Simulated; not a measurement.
# CrP6Re, r2SCAN: a self-consistent calculation at fixed positions

Program: an electronic-structure code (development build), plane waves with its own PAW datasets. The cell is a known structure type with other elements put in, then strained and with its atoms displaced. It was generated, and needn't be a real material.

## Input

Lengths are in Å, energies in eV and positions fractional. Keys for the starting density, mixing and convergence are left out.

```yaml
crystal:
  lattice:
    - [5.727462, 0.04945, 0.0421]
    - [-2.820906, 4.864807, -0.0368]
    - [0.007679, -3.275335, 5.053796]
  atoms:
    - { symbol: Cr, position: [0.009799, 0.018525, 0.016828] }
    - { symbol: P, position: [0.26073, 0.890294, 0.761395] }
    - { symbol: P, position: [0.854319, 0.111597, 0.757312] }
    - { symbol: P, position: [0.6523, 0.490303, 0.738359] }
    - { symbol: P, position: [0.745219, 0.083465, 0.232639] }
    - { symbol: P, position: [0.146477, 0.902105, 0.23488] }
    - { symbol: P, position: [0.346556, 0.483413, 0.242184] }
    - { symbol: Re, position: [0.477941, 0.994548, 0.493198] }
kpoints:
  mp_grid: { grid: [4, 5, 4], shift: [0.5, 0.0, 0.5] }
magnetization:
  spin_polarized: false
scf:
  occupations: { method: fermi_dirac }
  lower_state_search: "off"
hamiltonian:
  pseudopotentials: { kind: paw }
  xc: r2scan
basis:
  ecutwfc: 500
```

## Result

- Free energy: -18811.5593 eV per cell, -2351.4449 eV per atom (its zero depends on the PAW datasets)
- Energy extrapolated to zero smearing: -18811.4659 eV per cell
- Valence electrons: 59
- k-points at the start of the run: 40
- Spin: not polarised

Electrons near each atom are the smooth valence density's integral over a sphere (radii in Å: Cr 1.40, P 1.39, Re 1.40). The spheres may overlap, only waves up to 11 Å⁻¹ are summed, and the values aren't ionic charges.

| Atom | Electrons |
|---|---|
| Cr 1 | 15.21 |
| P 2 | 4.78 |
| P 3 | 4.59 |
| P 4 | 4.90 |
| P 5 | 4.82 |
| P 6 | 5.07 |
| P 7 | 4.98 |
| Re 8 | 15.05 |

Long-wave Fourier components of the smooth valence density, as its integral over the cell times exp(-iG·r), in electrons:

| h k l | d, Å | Re | Im |
|---|---|---|---|
| 0 0 1 | 5.043 | 1.03 | -1.76 |
| 1 0 0 | 4.743 | 0.19 | -2.46 |
| 0 1 -1 | 4.661 | 0.99 | 0.48 |
| 1 -1 0 | 4.644 | 0.09 | -0.45 |
| 1 -1 1 | 4.145 | 25.0 | 0.21 |
| 1 0 -1 | 4.141 | 25.8 | 1.36 |
| 0 1 0 | 4.094 | 25.4 | -1.24 |
| 1 0 1 | 3.026 | 15.7 | -0.36 |
| 0 1 -2 | 3.001 | 15.9 | 0.55 |
| 1 -1 -1 | 2.972 | 15.4 | 2.93 |
| 2 -1 0 | 2.863 | 13.1 | 2.04 |
| 1 1 -1 | 2.854 | 13.0 | 0.11 |
| 1 -2 1 | 2.812 | 12.6 | 1.41 |
| 1 -1 2 | 2.593 | 1.50 | -2.95 |

This state isn't known to be the ground state.
